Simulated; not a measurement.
# B2Fe2O6, a composed functional: a self-consistent calculation at fixed positions

Program: an electronic-structure code (development build), plane waves with its own PAW datasets. The cell is strained, with displaced atoms. It was generated, and needn't be a real material.

## Input

Lengths are in Å, energies in eV and positions fractional. Keys for the starting density, mixing and convergence are left out.

```yaml
crystal:
  lattice:
    - [2.430665, 4.177523, -0.084127]
    - [-2.309071, 4.10732, 0.003089]
    - [-0.131613, -2.810475, 4.887834]
  atoms:
    - { symbol: B, position: [0.244989, 0.243074, 0.747861] }
    - { symbol: B, position: [0.763165, 0.734147, 0.250891] }
    - { symbol: Fe, position: [0.996559, 0.002529, 0.007827] }
    - { symbol: Fe, position: [0.474726, 0.50838, 0.491092] }
    - { symbol: O, position: [0.548865, 0.960854, 0.74317] }
    - { symbol: O, position: [0.251089, 0.558821, 0.740621] }
    - { symbol: O, position: [0.954246, 0.253175, 0.754332] }
    - { symbol: O, position: [0.451463, 0.053861, 0.242411] }
    - { symbol: O, position: [0.731548, 0.463852, 0.250638] }
    - { symbol: O, position: [0.052301, 0.736608, 0.251996] }
kpoints:
  mp_grid: { grid: [5, 5, 4], shift: [0.0, 0.0, 0.5] }
magnetization:
  spin_polarized: false
scf:
  occupations: { method: fermi_dirac, width: 0.0104 }
  lower_state_search: "off"
hamiltonian:
  pseudopotentials: { kind: paw }
  xc: { exchange: { rpbe: 0.9, pbe: 0.1 }, correlation: pbesol }
basis:
  ecutwfc: 420
```

## Result

- Free energy: -12716.0425 eV per cell, -1271.6043 eV per atom (its zero depends on the PAW datasets)
- Energy extrapolated to zero smearing: -12716.0396 eV per cell
- Valence electrons: 74
- k-points at the start of the run: 50
- Spin: not polarised

Electrons near each atom are the smooth valence density's integral over a sphere (radii in Å: B 1.15, Fe 1.40, O 0.95). The spheres may overlap, only waves up to 11 Å⁻¹ are summed, and the values aren't ionic charges.

| Atom | Electrons |
|---|---|
| B 1 | 4.59 |
| B 2 | 4.83 |
| Fe 3 | 15.57 |
| Fe 4 | 15.85 |
| O 5 | 5.80 |
| O 6 | 5.70 |
| O 7 | 5.79 |
| O 8 | 5.73 |
| O 9 | 5.83 |
| O 10 | 5.83 |

Long-wave Fourier components of the smooth valence density, as its integral over the cell times exp(-iG·r), in electrons:

| h k l | d, Å | Re | Im |
|---|---|---|---|
| 0 0 1 | 4.858 | -0.27 | -1.42 |
| 1 1 -1 | 4.003 | -0.35 | -0.70 |
| 1 0 0 | 3.960 | -0.29 | -1.97 |
| 0 1 0 | 3.934 | -0.57 | 0.68 |
| 1 0 -1 | 3.682 | 17.9 | 1.83 |
| 1 1 0 | 3.571 | 17.7 | 1.64 |
| 0 1 -1 | 3.514 | 17.7 | -2.21 |
| 1 1 -2 | 2.761 | 26.1 | 0.16 |
| 0 1 1 | 2.742 | 27.1 | -0.27 |
| 1 0 1 | 2.687 | 26.1 | 2.58 |
| 1 0 -2 | 2.436 | 0.82 | -0.11 |
| 0 0 2 | 2.429 | -4.55 | -0.67 |
| 2 1 -1 | 2.415 | 8.88 | 2.98 |
| 1 -1 0 | 2.368 | 10.1 | 1.86 |

This state isn't known to be the ground state.
